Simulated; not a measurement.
# H8Li2B2Be3Sr3, r2SCAN: a self-consistent calculation at fixed positions

Program: an electronic-structure code (development build), plane waves with its own PAW datasets. The cell is a stack of two films. It was generated, and needn't be a real material.

## Input

Lengths are in Å, energies in eV and positions fractional. Keys for the starting density, mixing and convergence are left out.

```yaml
crystal:
  lattice:
    - [6.27718, -0.068263, -0.020768]
    - [0.037522, -3.689921, -0.010231]
    - [-0.030532, 0.025596, 9.290152]
  atoms:
    - { symbol: H, position: [0.103237, 0.778416, 0.064758] }
    - { symbol: H, position: [0.568218, 0.35048, 0.050834] }
    - { symbol: Li, position: [0.968656, 0.571149, 0.275619] }
    - { symbol: Li, position: [0.350891, 0.571139, 0.069045] }
    - { symbol: B, position: [0.296916, 0.599701, 0.363348] }
    - { symbol: B, position: [0.803703, 0.08922, 0.375955] }
    - { symbol: H, position: [0.937047, 0.39716, 0.017985] }
    - { symbol: H, position: [0.843378, 0.008662, 0.235023] }
    - { symbol: H, position: [0.409747, 0.409416, 0.297387] }
    - { symbol: H, position: [0.622986, 0.015436, 0.355725] }
    - { symbol: H, position: [0.218062, 0.802839, 0.271986] }
    - { symbol: H, position: [0.58251, 0.822186, 0.059501] }
    - { symbol: Be, position: [0.18583, 0.969286, 0.514679] }
    - { symbol: Be, position: [0.6915, 0.452725, 0.682673] }
    - { symbol: Be, position: [0.194342, 0.982895, 0.84853] }
    - { symbol: Sr, position: [0.433998, 0.484427, 0.525626] }
    - { symbol: Sr, position: [0.944941, 0.971508, 0.688604] }
    - { symbol: Sr, position: [0.435893, 0.474836, 0.856005] }
kpoints:
  mp_grid: { grid: [3, 5, 2], shift: [0.5, 0.0, 0.0] }
magnetization:
  spin_polarized: false
scf:
  occupations: { method: fermi_dirac, width: 0.0158 }
  lower_state_search: "off"
hamiltonian:
  pseudopotentials: { kind: paw }
  xc: r2scan
basis:
  ecutwfc: 500
```

## Result

- Free energy: -11769.9931 eV per cell, -653.8885 eV per atom (its zero depends on the PAW datasets)
- Energy extrapolated to zero smearing: -11769.9914 eV per cell
- Valence electrons: 56
- k-points at the start of the run: 16
- Spin: not polarised

Electrons near each atom are the smooth valence density's integral over a sphere (radii in Å: H 0.66, Li 1.40, B 1.15, Be 1.31, Sr 1.40). The spheres may overlap, only waves up to 11 Å⁻¹ are summed, and the values aren't ionic charges.

| Atom | Electrons |
|---|---|
| H 1 | 0.55 |
| H 2 | 0.62 |
| Li 3 | 2.90 |
| Li 4 | 3.55 |
| B 5 | 3.74 |
| B 6 | 2.78 |
| H 7 | 0.46 |
| H 8 | 0.69 |
| H 9 | 0.82 |
| H 10 | 0.80 |
| H 11 | 0.76 |
| H 12 | 0.54 |
| Be 13 | 2.00 |
| Be 14 | 2.19 |
| Be 15 | 1.94 |
| Sr 16 | 9.00 |
| Sr 17 | 8.51 |
| Sr 18 | 8.53 |

Long-wave Fourier components of the smooth valence density, as its integral over the cell times exp(-iG·r), in electrons:

| h k l | d, Å | Re | Im |
|---|---|---|---|
| 0 0 1 | 9.290 | -7.18 | 7.42 |
| 1 0 0 | 6.276 | -6.46 | -6.03 |
| 1 0 -1 | 5.216 | -1.34 | -0.01 |
| 1 0 1 | 5.185 | -1.49 | -2.22 |
| 0 0 2 | 4.645 | -0.65 | 2.46 |
| 1 0 -2 | 3.745 | -12.9 | 1.16 |
| 1 0 2 | 3.722 | -6.61 | -10.2 |
| 0 1 0 | 3.689 | -8.09 | 2.08 |
| 0 1 -1 | 3.435 | -4.16 | -0.86 |
| 0 1 1 | 3.422 | -0.29 | 2.14 |
| 1 1 0 | 3.210 | 17.6 | 10.6 |
| 1 -1 0 | 3.152 | 11.5 | 5.43 |
| 2 0 0 | 3.138 | 8.64 | 12.2 |
| 0 0 3 | 3.097 | 1.93 | -0.54 |

This state isn't known to be the ground state.
